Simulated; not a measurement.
# Ru4Hf4, r2SCAN: a self-consistent calculation at fixed positions

Program: an electronic-structure code (development build), plane waves with its own PAW datasets. The cell is strained, with displaced atoms. It was generated, and needn't be a real material.

## Input

Lengths are in Å, energies in eV and positions fractional. Keys for the starting density, mixing and convergence are left out.

```yaml
crystal:
  lattice:
    - [3.235052, 0.056704, -3.153683]
    - [0.070736, 6.618681, -0.042673]
    - [3.309157, 0.014032, 3.227788]
  atoms:
    - { symbol: Ru, position: [0.025291, 0.282038, 0.520299] }
    - { symbol: Ru, position: [0.024952, 0.756293, 0.495653] }
    - { symbol: Ru, position: [0.48631, 0.252854, 0.013696] }
    - { symbol: Ru, position: [0.496319, 0.748955, 0.015008] }
    - { symbol: Hf, position: [0.004225, 0.001274, 0.056862] }
    - { symbol: Hf, position: [0.026542, 0.539967, 0.025621] }
    - { symbol: Hf, position: [0.47676, 0.986749, 0.478068] }
    - { symbol: Hf, position: [0.477642, 0.473795, 0.48752] }
kpoints:
  mp_grid: { grid: [4, 3, 4], shift: [0.0, 0.5, 0.0] }
magnetization:
  spin_polarized: true
scf:
  occupations: { method: cold, width: 0.0161 }
hamiltonian:
  pseudopotentials: { kind: paw }
  xc: r2scan
basis:
  ecutwfc: 500
```

## Result

- Free energy: -86499.8993 eV per cell, -10812.4874 eV per atom (its zero depends on the PAW datasets)
- Energy extrapolated to zero smearing: -86499.8993 eV per cell
- Valence electrons: 168
- k-points at the start of the run: 26
- Spin: collinear
- Total spin moment of the cell: about 0.0 μB

Electrons near each atom are the smooth valence density's integral over a sphere (radii in Å: Ru 1.40, Hf 1.40). The spheres may overlap, only waves up to 11 Å⁻¹ are summed, and the values aren't ionic charges. The spin moments are the program's own, from other spheres that don't overlap.

| Atom | Electrons | Spin moment, μB |
|---|---|---|
| Ru 1 | 15.33 | 0.00 |
| Ru 2 | 15.42 | 0.06 |
| Ru 3 | 15.26 | 0.00 |
| Ru 4 | 15.37 | 0.06 |
| Hf 5 | 24.13 | 0.00 |
| Hf 6 | 24.22 | -0.01 |
| Hf 7 | 24.15 | 0.00 |
| Hf 8 | 24.28 | 0.00 |

Long-wave Fourier components of the smooth valence density, as its integral over the cell times exp(-iG·r), in electrons:

| h k l | d, Å | Re | Im |
|---|---|---|---|
| 0 1 0 | 6.617 | -1.70 | 4.03 |
| 0 0 1 | 4.621 | -1.36 | -16.7 |
| 1 0 0 | 4.515 | -0.14 | -15.7 |
| 0 1 1 | 3.799 | 3.70 | 0.69 |
| 0 1 -1 | 3.779 | -1.47 | 11.3 |
| 1 1 0 | 3.773 | -0.97 | 9.33 |
| 1 -1 0 | 3.688 | -0.73 | -3.58 |
| 0 2 0 | 3.308 | 29.1 | 5.12 |
| 1 0 1 | 3.271 | 28.6 | 1.43 |
| 1 0 -1 | 3.190 | 30.8 | 6.32 |
| 1 1 1 | 2.958 | 4.04 | 1.60 |
| 1 -1 1 | 2.907 | -0.61 | -2.50 |
| 1 1 -1 | 2.889 | -0.20 | 7.35 |
| 1 -1 -1 | 2.858 | 3.18 | 2.11 |

This state isn't known to be the ground state.
